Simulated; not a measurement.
# Nd2Ni2Ge2H2, r2SCAN: a self-consistent calculation at fixed positions

Program: an electronic-structure code (development build), plane waves with its own PAW datasets. The cell is a known structure type with other elements put in, at an estimated volume. It was generated, and needn't be a real material.

## Input

Lengths are in Å, energies in eV and positions fractional. Keys for the starting density, mixing and convergence are left out.

```yaml
crystal:
  lattice:
    - [4.09103932, 0.0, 0.0]
    - [0.0, 4.09103932, 0.0]
    - [0.0, 0.0, 7.93422309]
  atoms:
    - { symbol: Nd, position: [0.25, 0.25, 0.1507] }
    - { symbol: Nd, position: [0.75, 0.75, 0.8493] }
    - { symbol: Ni, position: [0.75, 0.25, 0.5] }
    - { symbol: Ni, position: [0.25, 0.75, 0.5] }
    - { symbol: Ge, position: [0.25, 0.25, 0.6605] }
    - { symbol: Ge, position: [0.75, 0.75, 0.3395] }
    - { symbol: H, position: [0.75, 0.25, 0.0] }
    - { symbol: H, position: [0.25, 0.75, 0.0] }
kpoints:
  mp_grid: { grid: [5, 5, 3], shift: [0.0, 0.0, 0.5] }
magnetization:
  spin_polarized: true
scf:
  occupations: { method: fermi_dirac }
hamiltonian:
  pseudopotentials: { kind: paw }
  xc: r2scan
basis:
  ecutwfc: 500
```

## Result

- Free energy: -35024.5942 eV per cell, -4378.0743 eV per atom (its zero depends on the PAW datasets)
- Energy extrapolated to zero smearing: -35024.4840 eV per cell
- Valence electrons: 94
- k-points at the start of the run: 38 (the crystal's symmetry wasn't imposed)
- Spin: collinear
- Total spin moment of the cell: about 7.1 μB

Electrons near each atom are the smooth valence density's integral over a sphere (radii in Å: Nd 1.40, Ni 1.38, Ge 1.40, H 0.66). The spheres may overlap, only waves up to 11 Å⁻¹ are summed, and the values aren't ionic charges. The spin moments are the program's own, from other spheres that don't overlap.

| Atom | Electrons | Spin moment, μB |
|---|---|---|
| Nd 1 | 11.50 | 3.17 |
| Nd 2 | 11.50 | 3.17 |
| Ni 3 | 17.67 | 0.08 |
| Ni 4 | 17.67 | 0.08 |
| Ge 5 | 13.09 | -0.01 |
| Ge 6 | 13.09 | -0.01 |
| H 7 | 0.69 | 0.00 |
| H 8 | 0.69 | 0.00 |

Long-wave Fourier components of the smooth valence density, as its integral over the cell times exp(-iG·r), in electrons:

| h k l | d, Å | Re | Im |
|---|---|---|---|
| 0 0 1 | 7.934 | -32.2 | 0.00 |
| 0 0 2 | 3.967 | 17.0 | 0.00 |
| 0 1 1 | 3.636 | 5.05 | 0.00 |
| 0 1 -1 | 3.636 | -5.05 | 0.00 |
| 1 0 1 | 3.636 | 5.05 | 0.00 |
| 1 0 -1 | 3.636 | -5.05 | 0.00 |
| 1 1 0 | 2.893 | -3.19 | 0.00 |
| 1 -1 0 | 2.893 | 3.19 | 0.00 |
| 0 1 2 | 2.848 | -28.6 | -0.01 |
| 0 1 -2 | 2.848 | 28.6 | 0.01 |
| 1 0 2 | 2.848 | -28.5 | 0.00 |
| 1 0 -2 | 2.848 | 28.5 | 0.00 |
| 1 1 1 | 2.718 | -21.5 | -0.01 |
| 1 1 -1 | 2.718 | -21.5 | -0.01 |

This state isn't known to be the ground state. An open f shell has many self-consistent states, and a run often ends in a higher one.
